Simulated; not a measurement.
# Sn4Ni4Y4, PBE: a self-consistent calculation at fixed positions

Program: an electronic-structure code (development build), plane waves with its own PAW datasets. The cell is disordered. It was generated, and needn't be a real material.

## Input

Lengths are in Å, energies in eV and positions fractional. Keys for the starting density, mixing and convergence are left out.

```yaml
crystal:
  lattice:
    - [6.345923, 1.397853, 0.57786]
    - [-0.083046, 6.262139, 0.159605]
    - [-0.499351, 0.989975, 6.880736]
  atoms:
    - { symbol: Sn, position: [0.406501, 0.056001, 0.438265] }
    - { symbol: Sn, position: [0.005795, 0.239638, 0.351564] }
    - { symbol: Sn, position: [0.559534, 0.637545, 0.382878] }
    - { symbol: Sn, position: [0.237823, 0.185013, 0.767288] }
    - { symbol: Ni, position: [0.804208, 0.902178, 0.421574] }
    - { symbol: Ni, position: [0.830398, 0.12099, 0.683421] }
    - { symbol: Ni, position: [0.950125, 0.520153, 0.591571] }
    - { symbol: Ni, position: [0.978622, 0.454759, 0.955957] }
    - { symbol: "Y", position: [0.307532, 0.644053, 0.741861] }
    - { symbol: "Y", position: [0.630577, 0.843559, 0.974584] }
    - { symbol: "Y", position: [0.591215, 0.325106, 0.103716] }
    - { symbol: "Y", position: [0.101274, 0.884461, 0.105377] }
kpoints:
  mp_grid: { grid: [3, 3, 3], shift: [0.0, 0.5, 0.0] }
magnetization:
  spin_polarized: false
scf:
  occupations: { method: fermi_dirac }
  lower_state_search: "off"
hamiltonian:
  pseudopotentials: { kind: paw }
  xc: pbe
basis:
  ecutwfc: 420
```

## Result

- Free energy: -62849.5547 eV per cell, -5237.4629 eV per atom (its zero depends on the PAW datasets)
- Energy extrapolated to zero smearing: -62849.3940 eV per cell
- Valence electrons: 172
- k-points at the start of the run: 14
- Spin: not polarised

Electrons near each atom are the smooth valence density's integral over a sphere (radii in Å: Sn 1.40, Ni 1.38, Y 1.40). The spheres may overlap, only waves up to 11 Å⁻¹ are summed, and the values aren't ionic charges.

| Atom | Electrons |
|---|---|
| Sn 1 | 12.55 |
| Sn 2 | 12.42 |
| Sn 3 | 12.47 |
| Sn 4 | 12.48 |
| Ni 5 | 17.62 |
| Ni 6 | 17.33 |
| Ni 7 | 17.48 |
| Ni 8 | 17.45 |
| Y 9 | 8.96 |
| Y 10 | 8.96 |
| Y 11 | 8.94 |
| Y 12 | 8.87 |

Long-wave Fourier components of the smooth valence density, as its integral over the cell times exp(-iG·r), in electrons:

| h k l | d, Å | Re | Im |
|---|---|---|---|
| 0 0 1 | 6.870 | -23.1 | 10.2 |
| 1 0 0 | 6.386 | 28.5 | 20.9 |
| 0 1 0 | 6.053 | 4.13 | -10.1 |
| 0 1 1 | 4.957 | -3.87 | -11.6 |
| 1 1 0 | 4.906 | -21.6 | -12.8 |
| 1 0 1 | 4.712 | 7.02 | 2.46 |
| 1 0 -1 | 4.644 | -9.15 | -29.6 |
| 1 1 1 | 4.292 | 1.39 | -8.47 |
| 0 1 -1 | 4.216 | -26.9 | 6.42 |
| 1 -1 0 | 4.013 | -8.04 | 21.8 |
| 1 1 -1 | 3.748 | 9.01 | 4.10 |
| 1 -1 -1 | 3.624 | -1.00 | 7.16 |
| 0 0 2 | 3.435 | 15.2 | 11.5 |
| 1 -1 1 | 3.326 | -18.9 | -30.1 |

This state isn't known to be the ground state.
